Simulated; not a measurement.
# S4Bi4Cl4, r2SCAN: a self-consistent calculation at fixed positions

Program: an electronic-structure code (development build), plane waves with its own PAW datasets. The cell matches entry 8103601 of the Crystallography Open Database, at 1.019 times its volume per atom.

## Input

Lengths are in Å, energies in eV and positions fractional. Keys for the starting density, mixing and convergence are left out.

```yaml
crystal:
  lattice:
    - [7.798783, 0.0, 0.0]
    - [0.0, 4.020235, 0.0]
    - [0.0, 0.0, 10.053858]
  atoms:
    - { symbol: S, position: [0.8214, 0.25, 0.9514] }
    - { symbol: S, position: [0.6786, 0.75, 0.4514] }
    - { symbol: S, position: [0.3214, 0.25, 0.5486] }
    - { symbol: S, position: [0.1786, 0.75, 0.0486] }
    - { symbol: Bi, position: [0.13966, 0.25, 0.8677] }
    - { symbol: Bi, position: [0.36034, 0.75, 0.3677] }
    - { symbol: Bi, position: [0.63966, 0.25, 0.6323] }
    - { symbol: Bi, position: [0.86034, 0.75, 0.1323] }
    - { symbol: Cl, position: [0.5194, 0.25, 0.1927] }
    - { symbol: Cl, position: [0.9806, 0.75, 0.6927] }
    - { symbol: Cl, position: [0.0194, 0.25, 0.3073] }
    - { symbol: Cl, position: [0.4806, 0.75, 0.8073] }
kpoints:
  mp_grid: { grid: [3, 5, 2], shift: [0.5, 0.0, 0.0] }
magnetization:
  spin_polarized: false
scf:
  occupations: { method: methfessel_paxton, width: 0.113 }
  lower_state_search: "off"
hamiltonian:
  pseudopotentials: { kind: paw }
  xc: r2scan
basis:
  ecutwfc: 500
```

## Result

- Free energy: -57610.9140 eV per cell, -4800.9095 eV per atom (its zero depends on the PAW datasets)
- Energy extrapolated to zero smearing: -57610.9140 eV per cell
- Valence electrons: 112
- k-points at the start of the run: 12
- Spin: not polarised

Electrons near each atom are the smooth valence density's integral over a sphere (radii in Å: S 1.32, Bi 1.40, Cl 1.28). The spheres may overlap, only waves up to 11 Å⁻¹ are summed, and the values aren't ionic charges.

| Atom | Electrons |
|---|---|
| S 1 | 5.29 |
| S 2 | 5.29 |
| S 3 | 5.29 |
| S 4 | 5.29 |
| Bi 5 | 12.59 |
| Bi 6 | 12.59 |
| Bi 7 | 12.59 |
| Bi 8 | 12.59 |
| Cl 9 | 6.19 |
| Cl 10 | 6.19 |
| Cl 11 | 6.19 |
| Cl 12 | 6.19 |

Long-wave Fourier components of the smooth valence density, as its integral over the cell times exp(-iG·r), in electrons:

| h k l | d, Å | Re | Im |
|---|---|---|---|
| 1 0 1 | 6.162 | 21.1 | 0.00 |
| 1 0 -1 | 6.162 | 21.1 | 0.00 |
| 0 0 2 | 5.027 | -5.99 | 0.00 |
| 1 0 2 | 4.225 | 24.8 | 0.00 |
| 1 0 -2 | 4.225 | -24.8 | 0.00 |
| 2 0 0 | 3.899 | 1.93 | 0.00 |
| 0 1 1 | 3.733 | 15.2 | 0.00 |
| 0 1 -1 | 3.733 | -15.2 | 0.00 |
| 2 0 1 | 3.635 | 19.8 | 0.00 |
| 2 0 -1 | 3.635 | -19.8 | 0.00 |
| 1 1 1 | 3.367 | -6.61 | 0.00 |
| 1 1 -1 | 3.367 | -6.61 | 0.00 |
| 1 -1 1 | 3.367 | 6.61 | 0.00 |
| 1 -1 -1 | 3.367 | 6.61 | 0.00 |

This state isn't known to be the ground state.
